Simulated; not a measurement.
# Al3Yb2Si2IrTl2F6, r2SCAN: a self-consistent calculation at fixed positions

Program: an electronic-structure code (development build), plane waves with its own PAW datasets. The cell is a stack of two films. It was generated, and needn't be a real material.

## Input

Lengths are in Å, energies in eV and positions fractional. Keys for the starting density, mixing and convergence are left out.

```yaml
crystal:
  lattice:
    - [4.292634, 0.001625, 0.001746]
    - [-0.002317, -6.125265, -0.000976]
    - [0.004232, 0.001659, 10.399463]
  atoms:
    - { symbol: Al, position: [0.568267, 0.875949, 0.40853] }
    - { symbol: Yb, position: [0.554366, 0.44532, 0.068576] }
    - { symbol: Yb, position: [0.051467, 0.166995, 0.305924] }
    - { symbol: Al, position: [0.061389, 0.702934, 0.236294] }
    - { symbol: Al, position: [0.58463, 0.916669, 0.138018] }
    - { symbol: Si, position: [0.059149, 0.12577, 0.042938] }
    - { symbol: Si, position: [0.574641, 0.495764, 0.335006] }
    - { symbol: Ir, position: [0.075626, 0.325731, 0.752818] }
    - { symbol: Tl, position: [0.784219, 0.837743, 0.58886] }
    - { symbol: Tl, position: [0.394704, 0.825067, 0.916953] }
    - { symbol: F, position: [0.866026, 0.558308, 0.834773] }
    - { symbol: F, position: [0.893598, 0.329869, 0.611342] }
    - { symbol: F, position: [0.882494, 0.111761, 0.831039] }
    - { symbol: F, position: [0.287809, 0.337421, 0.899558] }
    - { symbol: F, position: [0.278013, 0.114939, 0.682165] }
    - { symbol: F, position: [0.309357, 0.561365, 0.685631] }
kpoints:
  mp_grid: { grid: [4, 3, 2], shift: [0.0, 0.5, 0.5] }
magnetization:
  spin_polarized: false
scf:
  occupations: { method: gaussian, width: 0.0168 }
  lower_state_search: standard
hamiltonian:
  pseudopotentials: { kind: paw }
  xc: r2scan
basis:
  ecutwfc: 500
```

## Result

- Free energy: -70226.2542 eV per cell, -4389.1409 eV per atom (its zero depends on the PAW datasets)
- Energy extrapolated to zero smearing: -70226.2535 eV per cell
- Valence electrons: 150
- k-points at the start of the run: 12
- Spin: not polarised

Electrons near each atom are the smooth valence density's integral over a sphere (radii in Å: Al 1.40, Yb 1.40, Si 1.40, Ir 1.40, Tl 1.40, F 0.96). The spheres may overlap, only waves up to 11 Å⁻¹ are summed, and the values aren't ionic charges.

| Atom | Electrons |
|---|---|
| Al 1 | 2.64 |
| Yb 2 | 22.19 |
| Yb 3 | 22.14 |
| Al 4 | 2.08 |
| Al 5 | 2.26 |
| Si 6 | 3.34 |
| Si 7 | 3.30 |
| Ir 8 | 18.88 |
| Tl 9 | 11.36 |
| Tl 10 | 11.36 |
| F 11 | 6.80 |
| F 12 | 6.99 |
| F 13 | 6.90 |
| F 14 | 6.93 |
| F 15 | 6.93 |
| F 16 | 6.78 |

Long-wave Fourier components of the smooth valence density, as its integral over the cell times exp(-iG·r), in electrons:

| h k l | d, Å | Re | Im |
|---|---|---|---|
| 0 0 1 | 10.399 | 16.4 | 20.2 |
| 0 1 0 | 6.125 | -12.8 | -32.7 |
| 0 1 -1 | 5.279 | -15.5 | 6.34 |
| 0 1 1 | 5.277 | -23.3 | -10.4 |
| 0 0 2 | 5.200 | -19.2 | -0.47 |
| 1 0 0 | 4.293 | 13.6 | -6.34 |
| 1 0 1 | 3.969 | -20.0 | 2.73 |
| 1 0 -1 | 3.967 | -31.8 | -10.9 |
| 0 1 -2 | 3.965 | -11.6 | 8.35 |
| 0 1 2 | 3.963 | -1.84 | 39.7 |
| 1 -1 0 | 3.517 | 30.9 | 23.6 |
| 1 1 0 | 3.514 | 5.62 | -31.3 |
| 0 0 3 | 3.466 | 22.8 | 1.42 |
| 1 -1 1 | 3.332 | -8.30 | -29.7 |

This state isn't known to be the ground state.
